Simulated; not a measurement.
# Tm2B4Ir6, r2SCAN: a self-consistent calculation at fixed positions

Program: an electronic-structure code (development build), plane waves with its own PAW datasets. The cell is a slab in vacuum. It was generated, and needn't be a real material.

## Input

Lengths are in Å, energies in eV and positions fractional. Keys for the starting density, mixing and convergence are left out.

```yaml
crystal:
  lattice:
    - [3.138883, 0.0, 0.0]
    - [-0.036792, 5.212965, 0.0]
    - [0.0, 0.0, 21.891582]
  atoms:
    - { symbol: Tm, position: [0.015752, 0.37117, 0.177627] }
    - { symbol: Tm, position: [0.967195, 0.946755, 0.385841] }
    - { symbol: B, position: [0.018528, 0.385474, 0.033998] }
    - { symbol: B, position: [0.944126, 0.888354, 0.228499] }
    - { symbol: B, position: [0.986301, 0.902362, 0.097137] }
    - { symbol: B, position: [0.053434, 0.407714, 0.313613] }
    - { symbol: Ir, position: [0.479617, 0.692376, 0.069712] }
    - { symbol: Ir, position: [0.47527, 0.105625, 0.276209] }
    - { symbol: Ir, position: [0.567953, 0.901698, 0.169459] }
    - { symbol: Ir, position: [0.511779, 0.448498, 0.389663] }
    - { symbol: Ir, position: [0.507792, 0.125052, 0.065395] }
    - { symbol: Ir, position: [0.575533, 0.685218, 0.270628] }
kpoints:
  mp_grid: { grid: [6, 4, 1], shift: [0.5, 0.5, 0.0] }
magnetization:
  spin_polarized: false
scf:
  occupations: { method: fermi_dirac }
  lower_state_search: standard
hamiltonian:
  pseudopotentials: { kind: paw }
  xc: r2scan
basis:
  ecutwfc: 500
```

## Result

- Free energy: -98158.2955 eV per cell, -8179.8580 eV per atom (its zero depends on the PAW datasets)
- Valence electrons: 160
- Spin: not polarised

Electrons near each atom are the smooth valence density's integral over a sphere (radii in Å: Tm 1.40, B 1.15, Ir 1.40). The spheres may overlap, only waves up to 11 Å⁻¹ are summed, and the values aren't ionic charges.

| Atom | Electrons |
|---|---|
| Tm 1 | 21.03 |
| Tm 2 | 20.94 |
| B 3 | 2.63 |
| B 4 | 4.43 |
| B 5 | 3.84 |
| B 6 | 2.85 |
| Ir 7 | 16.71 |
| Ir 8 | 16.68 |
| Ir 9 | 17.10 |
| Ir 10 | 15.89 |
| Ir 11 | 16.73 |
| Ir 12 | 16.91 |

Long-wave Fourier components of the smooth valence density, as its integral over the cell times exp(-iG·r), in electrons:

| h k l | d, Å | Re | Im |
|---|---|---|---|
| 0 0 1 | 21.892 | 18.3 | -116 |
| 0 0 2 | 10.946 | -27.0 | -10.8 |
| 0 0 3 | 7.297 | 8.02 | -28.3 |
| 0 0 4 | 5.473 | -22.1 | -5.78 |
| 0 1 0 | 5.213 | 13.5 | 3.32 |
| 0 1 1 | 5.071 | 2.51 | -10.2 |
| 0 1 -1 | 5.071 | -1.90 | 8.42 |
| 0 1 2 | 4.707 | -2.68 | 2.97 |
| 0 1 -2 | 4.707 | 1.96 | -1.84 |
| 0 0 5 | 4.378 | 18.4 | -8.98 |
| 0 1 3 | 4.242 | 9.33 | -0.76 |
| 0 1 -3 | 4.242 | 4.37 | 10.7 |
| 0 1 4 | 3.775 | 3.70 | -8.30 |
| 0 1 -4 | 3.775 | -11.7 | 8.14 |

This state isn't known to be the ground state.
